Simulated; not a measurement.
# I4TlAg3, PBE: a self-consistent calculation at fixed positions

Program: an electronic-structure code (development build), plane waves with its own PAW datasets. The cell is a crystal's, with a point defect. It was generated, and needn't be a real material.

## Input

Lengths are in Å, energies in eV and positions fractional. Keys for the starting density, mixing and convergence are left out.

```yaml
crystal:
  lattice:
    - [-4.224984, 4.075062, 3.794558]
    - [4.133483, -4.028718, 3.644476]
    - [4.139262, 3.942996, -3.7441]
  atoms:
    - { symbol: I, position: [0.66804, 0.168291, 0.853046] }
    - { symbol: I, position: [0.179629, 0.322766, 0.501587] }
    - { symbol: I, position: [0.316356, 0.818075, 0.141007] }
    - { symbol: I, position: [0.831451, 0.676585, 0.518151] }
    - { symbol: Tl, position: [0.248069, 0.262047, 0.000559] }
    - { symbol: Ag, position: [0.738044, 0.741063, 0.991045] }
    - { symbol: Ag, position: [0.2509, 0.746782, 0.482739] }
    - { symbol: Ag, position: [0.752176, 0.261654, 0.480897] }
kpoints:
  mp_grid: { grid: [4, 4, 3], shift: [0.0, 0.0, 0.5] }
magnetization:
  spin_polarized: false
scf:
  occupations: { method: fermi_dirac }
  lower_state_search: "off"
hamiltonian:
  pseudopotentials: { kind: paw }
  xc: pbe
basis:
  ecutwfc: 420
```

## Result

- Free energy: -64268.8380 eV per cell, -8033.6048 eV per atom (its zero depends on the PAW datasets)
- Energy extrapolated to zero smearing: -64268.8369 eV per cell
- Valence electrons: 138
- k-points at the start of the run: 26
- Spin: not polarised

Electrons near each atom are the smooth valence density's integral over a sphere (radii in Å: I 1.40, Tl 1.40, Ag 1.40). The spheres may overlap, only waves up to 11 Å⁻¹ are summed, and the values aren't ionic charges.

| Atom | Electrons |
|---|---|
| I 1 | 15.10 |
| I 2 | 15.10 |
| I 3 | 15.13 |
| I 4 | 15.14 |
| Tl 5 | 11.15 |
| Ag 6 | 17.71 |
| Ag 7 | 18.08 |
| Ag 8 | 18.09 |

Long-wave Fourier components of the smooth valence density, as its integral over the cell times exp(-iG·r), in electrons:

| h k l | d, Å | Re | Im |
|---|---|---|---|
| 1 -1 0 | 5.817 | -18.1 | -0.13 |
| 0 0 1 | 5.697 | -17.0 | -0.79 |
| 1 0 -1 | 5.597 | -0.10 | 6.21 |
| 1 0 0 | 5.485 | -0.72 | 4.99 |
| 0 1 0 | 5.465 | -2.98 | 6.69 |
| 0 1 -1 | 5.419 | 2.91 | 6.48 |
| 1 -1 -1 | 4.135 | 22.5 | -2.88 |
| 1 -1 1 | 4.008 | 24.1 | 6.72 |
| 1 1 -1 | 3.719 | -3.60 | 6.19 |
| 2 -1 -1 | 3.354 | -31.7 | 5.86 |
| 2 -1 0 | 3.295 | 31.7 | 4.82 |
| 1 0 -2 | 3.293 | 30.2 | 6.71 |
| 1 -2 0 | 3.282 | -30.6 | -4.66 |
| 0 1 1 | 3.252 | 28.7 | 6.66 |

This state isn't known to be the ground state.
